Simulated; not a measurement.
# ScF3, PBE with spin-orbit coupling: a self-consistent calculation at fixed positions

Program: an electronic-structure code (development build), plane waves with its own PAW datasets. The cell matches entry 4127282 of the Crystallography Open Database, at 0.998 times its volume per atom.

## Input

Lengths are in Å, energies in eV and positions fractional. Keys for the starting density, mixing and convergence are left out.

```yaml
crystal:
  lattice:
    - [4.00950025, 0.0, 0.0]
    - [0.0, 4.00950025, 0.0]
    - [0.0, 0.0, 4.00950025]
  atoms:
    - { symbol: Sc, position: [0.0, 0.0, 0.0] }
    - { symbol: F, position: [0.5, 0.0, 0.0] }
    - { symbol: F, position: [0.0, 0.5, 0.0] }
    - { symbol: F, position: [0.0, 0.0, 0.5] }
kpoints:
  mp_grid: { grid: [5, 5, 5], shift: [0.0, 0.0, 0.0] }
magnetization:
  noncollinear: true
  spin_orbit: true
scf:
  occupations: { method: fermi_dirac }
hamiltonian:
  pseudopotentials: { kind: paw_fr }
  xc: pbe
basis:
  ecutwfc: 420
```

## Result

- Free energy: -4568.4936 eV per cell, -1142.1234 eV per atom (its zero depends on the PAW datasets)
- Energy extrapolated to zero smearing: -4568.4936 eV per cell
- Valence electrons: 32
- k-points at the start of the run: 10
- Spin: spinor wavefunctions, with every site's spin moment under 0.01 μB

Electrons near each atom are the smooth valence density's integral over a sphere (radii in Å: Sc 1.40, F 0.96). The spheres may overlap, only waves up to 11 Å⁻¹ are summed, and the values aren't ionic charges.

| Atom | Electrons |
|---|---|
| Sc 1 | 10.20 |
| F 2 | 6.75 |
| F 3 | 6.75 |
| F 4 | 6.75 |

Long-wave Fourier components of the smooth valence density, as its integral over the cell times exp(-iG·r), in electrons:

| h k l | d, Å | Re | Im |
|---|---|---|---|
| 0 0 1 | 4.010 | 13.7 | 0.00 |
| 0 1 0 | 4.010 | 13.7 | 0.00 |
| 1 0 0 | 4.010 | 13.7 | 0.00 |
| 0 1 1 | 2.835 | 0.60 | 0.00 |
| 0 1 -1 | 2.835 | 0.60 | 0.00 |
| 1 0 1 | 2.835 | 0.60 | 0.00 |
| 1 0 -1 | 2.835 | 0.60 | 0.00 |
| 1 1 0 | 2.835 | 0.60 | 0.00 |
| 1 -1 0 | 2.835 | 0.60 | 0.00 |
| 1 1 1 | 2.315 | -8.94 | 0.00 |
| 1 1 -1 | 2.315 | -8.94 | 0.00 |
| 1 -1 1 | 2.315 | -8.94 | 0.00 |
| 1 -1 -1 | 2.315 | -8.94 | 0.00 |
| 0 0 2 | 2.005 | 16.2 | 0.00 |

This state isn't known to be the ground state.
